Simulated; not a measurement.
# Hf2Si2Se8, r2SCAN: a self-consistent calculation at fixed positions

Program: an electronic-structure code (development build), plane waves with its own PAW datasets. The cell is a slab in vacuum. It was generated, and needn't be a real material.

## Input

Lengths are in Å, energies in eV and positions fractional. Keys for the starting density, mixing and convergence are left out.

```yaml
crystal:
  lattice:
    - [10.445535, 0.0, 0.0]
    - [-0.015802, 7.760839, 0.0]
    - [0.0, 0.0, 19.78316446]
  atoms:
    - { symbol: Hf, position: [0.763894, 0.399078, 0.57034174] }
    - { symbol: Hf, position: [0.269296, 0.703874, 0.4333937] }
    - { symbol: Si, position: [0.457218, 0.479471, 0.45585772] }
    - { symbol: Si, position: [0.958653, 0.633211, 0.54472145] }
    - { symbol: Se, position: [0.74294, 0.084082, 0.49613366] }
    - { symbol: Se, position: [0.2407, 0.01241, 0.50380454] }
    - { symbol: Se, position: [0.952819, 0.250029, 0.48039606] }
    - { symbol: Se, position: [0.459331, 0.863519, 0.51527613] }
    - { symbol: Se, position: [0.692458, 0.585743, 0.44330695] }
    - { symbol: Se, position: [0.199311, 0.53822, 0.55504582] }
    - { symbol: Se, position: [0.990291, 0.770254, 0.42965826] }
    - { symbol: Se, position: [0.48939, 0.336697, 0.56745492] }
kpoints:
  mp_grid: { grid: [2, 3, 1], shift: [0.0, 0.5, 0.0] }
magnetization:
  spin_polarized: false
scf:
  occupations: { method: fermi_dirac }
  lower_state_search: "off"
hamiltonian:
  pseudopotentials: { kind: paw }
  xc: r2scan
efield:
  axis: 3
  dipole_correction: true
  amplitude: 0.16
basis:
  ecutwfc: 500
```

## Result

- Free energy: -76566.3155 eV per cell, -6380.5263 eV per atom (its zero depends on the PAW datasets)
- Energy extrapolated to zero smearing: -76566.2838 eV per cell
- Valence electrons: 188
- k-points at the start of the run: 4
- Spin: not polarised

Electrons near each atom are the smooth valence density's integral over a sphere (radii in Å: Hf 1.40, Si 1.40, Se 1.40). The spheres may overlap, only waves up to 11 Å⁻¹ are summed, and the values aren't ionic charges.

| Atom | Electrons |
|---|---|
| Hf 1 | 23.59 |
| Hf 2 | 23.68 |
| Si 3 | 2.94 |
| Si 4 | 2.86 |
| Se 5 | 14.77 |
| Se 6 | 14.80 |
| Se 7 | 14.77 |
| Se 8 | 14.78 |
| Se 9 | 14.80 |
| Se 10 | 14.84 |
| Se 11 | 14.85 |
| Se 12 | 14.87 |

Long-wave Fourier components of the smooth valence density, as its integral over the cell times exp(-iG·r), in electrons:

| h k l | d, Å | Re | Im |
|---|---|---|---|
| 0 0 1 | 19.783 | -176 | -0.39 |
| 1 0 0 | 10.445 | -1.40 | 0.33 |
| 0 0 2 | 9.892 | 143 | 0.78 |
| 1 0 1 | 9.237 | -6.48 | -8.72 |
| 1 0 -1 | 9.237 | 9.37 | 8.65 |
| 0 1 0 | 7.761 | -27.0 | 11.7 |
| 0 1 1 | 7.225 | 46.1 | -18.4 |
| 0 1 -1 | 7.225 | -2.24 | -1.43 |
| 1 0 2 | 7.182 | 11.8 | 14.8 |
| 1 0 -2 | 7.182 | -14.9 | -16.3 |
| 0 0 3 | 6.594 | -96.5 | -1.18 |
| 1 -1 0 | 6.236 | -42.0 | -13.2 |
| 1 1 0 | 6.223 | 43.0 | -14.0 |
| 0 1 2 | 6.106 | -50.5 | 19.9 |

This state isn't known to be the ground state.
